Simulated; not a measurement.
# Cl10K2, r2SCAN: a self-consistent calculation at fixed positions

Program: an electronic-structure code (development build), plane waves with its own PAW datasets. The cell is a known structure type with other elements put in, then strained and with its atoms displaced. It was generated, and needn't be a real material.

## Input

Lengths are in Å, energies in eV and positions fractional. Keys for the starting density, mixing and convergence are left out.

```yaml
crystal:
  lattice:
    - [4.110962, 5.851037, -0.000953]
    - [4.110416, -5.850653, -0.000633]
    - [2.291675, 0.000334, -8.317252]
  atoms:
    - { symbol: Cl, position: [0.299694, 0.708653, 0.738431] }
    - { symbol: Cl, position: [0.694001, 0.311365, 0.225895] }
    - { symbol: Cl, position: [0.373531, 0.209001, 0.682174] }
    - { symbol: Cl, position: [0.732346, 0.631352, 0.848793] }
    - { symbol: Cl, position: [0.618475, 0.756913, 0.337526] }
    - { symbol: Cl, position: [0.241538, 0.356252, 0.185796] }
    - { symbol: Cl, position: [0.121812, 0.870919, 0.429158] }
    - { symbol: Cl, position: [0.105041, 0.883887, 0.06695] }
    - { symbol: Cl, position: [0.923556, 0.15667, 0.55004] }
    - { symbol: Cl, position: [0.863015, 0.120796, 0.958915] }
    - { symbol: K, position: [0.061253, 0.911242, 0.734205] }
    - { symbol: K, position: [0.951558, 0.057256, 0.263012] }
kpoints:
  mp_grid: { grid: [3, 3, 2], shift: [0.0, 0.0, 0.0] }
magnetization:
  spin_polarized: false
scf:
  occupations: { method: fermi_dirac }
  lower_state_search: "off"
hamiltonian:
  pseudopotentials: { kind: paw }
  xc: r2scan
basis:
  ecutwfc: 500
```

## Result

- Free energy: -13915.6925 eV per cell, -1159.6410 eV per atom (its zero depends on the PAW datasets)
- Energy extrapolated to zero smearing: -13915.1911 eV per cell
- Valence electrons: 88
- k-points at the start of the run: 10
- Spin: not polarised

Electrons near each atom are the smooth valence density's integral over a sphere (radii in Å: Cl 1.28, K 1.40). The spheres may overlap, only waves up to 11 Å⁻¹ are summed, and the values aren't ionic charges.

| Atom | Electrons |
|---|---|
| Cl 1 | 5.93 |
| Cl 2 | 5.86 |
| Cl 3 | 5.96 |
| Cl 4 | 5.96 |
| Cl 5 | 5.94 |
| Cl 6 | 5.99 |
| Cl 7 | 6.02 |
| Cl 8 | 5.97 |
| Cl 9 | 5.99 |
| Cl 10 | 5.92 |
| K 11 | 8.19 |
| K 12 | 8.27 |

Long-wave Fourier components of the smooth valence density, as its integral over the cell times exp(-iG·r), in electrons:

| h k l | d, Å | Re | Im |
|---|---|---|---|
| 0 0 1 | 8.317 | -0.59 | -2.00 |
| 1 0 0 | 6.562 | 19.8 | -1.44 |
| 0 1 0 | 6.562 | 20.2 | 0.72 |
| 1 -1 0 | 5.851 | 18.1 | -2.29 |
| 1 0 1 | 5.811 | 9.18 | 2.10 |
| 0 1 1 | 5.811 | -13.6 | -1.12 |
| 1 -1 1 | 4.785 | 9.45 | -3.97 |
| 1 -1 -1 | 4.785 | -9.17 | 1.76 |
| 1 0 -1 | 4.676 | -5.92 | 5.52 |
| 0 1 -1 | 4.675 | 4.19 | -0.62 |
| 0 0 2 | 4.158 | -17.8 | -0.92 |
| 1 1 1 | 4.016 | -0.15 | 1.06 |
| 1 1 0 | 3.963 | 24.9 | -2.76 |
| 1 0 2 | 3.925 | -7.47 | 2.16 |

This state isn't known to be the ground state.
